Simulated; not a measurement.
# Nb2Rb4Se8Ag2Te, a composed functional: a self-consistent calculation at fixed positions

Program: an electronic-structure code (development build), plane waves with its own PAW datasets. The cell is a crystal's, with a point defect. It was generated, and needn't be a real material.

## Input

Lengths are in Å, energies in eV and positions fractional. Keys for the starting density, mixing and convergence are left out.

```yaml
crystal:
  lattice:
    - [-6.216628, 0.016696, -0.011081]
    - [3.130467, 0.047653, 12.5004]
    - [3.089217, 7.128796, 0.037581]
  atoms:
    - { symbol: Nb, position: [0.593205, 0.245535, 0.235992] }
    - { symbol: Nb, position: [0.378843, 0.759867, 0.740061] }
    - { symbol: Rb, position: [0.198769, 0.362453, 0.760256] }
    - { symbol: Rb, position: [0.555329, 0.124544, 0.753078] }
    - { symbol: Rb, position: [0.783584, 0.613826, 0.219917] }
    - { symbol: Rb, position: [0.418988, 0.891899, 0.252495] }
    - { symbol: Se, position: [0.807626, 0.360725, 0.040307] }
    - { symbol: Se, position: [0.508421, 0.37233, 0.436499] }
    - { symbol: Se, position: [0.927731, 0.137609, 0.456668] }
    - { symbol: Se, position: [0.23596, 0.134738, 0.037345] }
    - { symbol: Se, position: [0.185924, 0.662849, 0.959718] }
    - { symbol: Se, position: [0.429261, 0.616171, 0.567811] }
    - { symbol: Se, position: [0.128976, 0.868291, 0.575563] }
    - { symbol: Se, position: [0.7727, 0.858952, 0.935992] }
    - { symbol: Ag, position: [0.1364, 0.25999, 0.266613] }
    - { symbol: Ag, position: [0.841941, 0.731374, 0.757009] }
    - { symbol: Te, position: [0.042503, 0.983529, 0.79929] }
kpoints:
  mp_grid: { grid: [3, 2, 3], shift: [0.0, 0.5, 0.5] }
magnetization:
  spin_polarized: false
scf:
  occupations: { method: fermi_dirac, width: 0.1259 }
  lower_state_search: "off"
hamiltonian:
  pseudopotentials: { kind: paw }
  xc:
    exchange: { pbe: { weight: 1.0, kappa: 0.763, mu: 0.1357 } }
    correlation: { pbe: { weight: 1.0, beta: 0.0402 } }
basis:
  ecutwfc: 420
```

## Result

- Free energy: -87378.4537 eV per cell, -5139.9090 eV per atom (its zero depends on the PAW datasets)
- Energy extrapolated to zero smearing: -87378.3101 eV per cell
- Valence electrons: 244
- k-points at the start of the run: 9
- Spin: not polarised

Electrons near each atom are the smooth valence density's integral over a sphere (radii in Å: Nb 1.40, Rb 1.40, Se 1.40, Ag 1.40, Te 1.40). The spheres may overlap, only waves up to 11 Å⁻¹ are summed, and the values aren't ionic charges.

| Atom | Electrons |
|---|---|
| Nb 1 | 11.27 |
| Nb 2 | 11.58 |
| Rb 3 | 7.45 |
| Rb 4 | 7.46 |
| Rb 5 | 7.44 |
| Rb 6 | 7.45 |
| Se 7 | 15.00 |
| Se 8 | 15.06 |
| Se 9 | 15.00 |
| Se 10 | 15.23 |
| Se 11 | 15.10 |
| Se 12 | 14.99 |
| Se 13 | 15.27 |
| Se 14 | 15.26 |
| Ag 15 | 18.24 |
| Ag 16 | 18.27 |
| Te 17 | 14.25 |

Long-wave Fourier components of the smooth valence density, as its integral over the cell times exp(-iG·r), in electrons:

| h k l | d, Å | Re | Im |
|---|---|---|---|
| 0 1 0 | 12.494 | 14.0 | 0.45 |
| 0 0 1 | 7.137 | 7.62 | 19.3 |
| 0 2 0 | 6.247 | -56.6 | 2.88 |
| 0 1 1 | 6.221 | -60.4 | 20.6 |
| 0 1 -1 | 6.173 | 71.5 | -11.2 |
| 1 0 0 | 5.567 | 17.1 | -13.8 |
| 1 -1 0 | 5.567 | 30.7 | -8.78 |
| 1 -1 -1 | 5.555 | -14.4 | -23.1 |
| 1 0 -1 | 5.538 | 16.1 | -3.64 |
| 0 2 1 | 4.722 | -5.07 | 8.42 |
| 1 -2 -1 | 4.713 | 16.1 | -16.9 |
| 1 1 0 | 4.711 | 26.1 | -5.86 |
| 1 -2 0 | 4.709 | 16.8 | 0.76 |
| 1 1 -1 | 4.683 | -20.4 | -12.9 |

This state isn't known to be the ground state.
